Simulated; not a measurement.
# Cs2I2Tl2Cl2, r2SCAN: a self-consistent calculation at fixed positions

Program: an electronic-structure code (development build), plane waves with its own PAW datasets. The cell is a known structure type with other elements put in, then strained and with its atoms displaced. It was generated, and needn't be a real material.

## Input

Lengths are in Å, energies in eV and positions fractional. Keys for the starting density, mixing and convergence are left out.

```yaml
crystal:
  lattice:
    - [5.085914, -0.058098, -0.03821]
    - [2.637127, -8.20266, -0.167185]
    - [0.060412, -0.144443, -8.03413]
  atoms:
    - { symbol: Cs, position: [0.414343, 0.204553, 0.242272] }
    - { symbol: Cs, position: [0.609978, 0.797014, 0.754337] }
    - { symbol: I, position: [0.30747, 0.399362, 0.750005] }
    - { symbol: I, position: [0.706102, 0.596675, 0.244575] }
    - { symbol: Tl, position: [0.89152, 0.234536, 0.749441] }
    - { symbol: Tl, position: [0.117235, 0.767376, 0.242583] }
    - { symbol: Cl, position: [0.012145, 0.997587, 0.503689] }
    - { symbol: Cl, position: [0.989428, 0.004554, 0.001897] }
kpoints:
  mp_grid: { grid: [4, 3, 3], shift: [0.5, 0.0, 0.0] }
magnetization:
  spin_polarized: false
scf:
  occupations: { method: fermi_dirac, width: 0.1117 }
  lower_state_search: "off"
hamiltonian:
  pseudopotentials: { kind: paw }
  xc: r2scan
basis:
  ecutwfc: 500
```

## Result

- Free energy: -51521.6117 eV per cell, -6440.2015 eV per atom (its zero depends on the PAW datasets)
- Energy extrapolated to zero smearing: -51521.6115 eV per cell
- Valence electrons: 92
- k-points at the start of the run: 18
- Spin: not polarised

Electrons near each atom are the smooth valence density's integral over a sphere (radii in Å: Cs 1.40, I 1.40, Tl 1.40, Cl 1.28). The spheres may overlap, only waves up to 11 Å⁻¹ are summed, and the values aren't ionic charges.

| Atom | Electrons |
|---|---|
| Cs 1 | 6.67 |
| Cs 2 | 6.67 |
| I 3 | 15.18 |
| I 4 | 15.17 |
| Tl 5 | 11.36 |
| Tl 6 | 11.35 |
| Cl 7 | 6.23 |
| Cl 8 | 6.26 |

Long-wave Fourier components of the smooth valence density, as its integral over the cell times exp(-iG·r), in electrons:

| h k l | d, Å | Re | Im |
|---|---|---|---|
| 0 1 0 | 8.168 | -6.04 | -0.45 |
| 0 0 1 | 8.030 | 1.57 | 0.10 |
| 0 1 1 | 5.832 | 25.8 | 0.63 |
| 0 1 -1 | 5.626 | -26.1 | 0.21 |
| 1 1 0 | 4.886 | 8.51 | 0.35 |
| 1 0 0 | 4.824 | 8.35 | 0.59 |
| 1 1 1 | 4.220 | -5.99 | 0.37 |
| 1 0 1 | 4.141 | 6.64 | 0.58 |
| 1 0 -1 | 4.130 | -6.97 | 1.02 |
| 1 1 -1 | 4.129 | 5.69 | 0.59 |
| 0 2 0 | 4.084 | -7.41 | 0.36 |
| 0 0 2 | 4.015 | -42.3 | -2.28 |
| 1 2 0 | 3.759 | 21.2 | -0.36 |
| 0 2 1 | 3.694 | -24.2 | -1.24 |

This state isn't known to be the ground state.
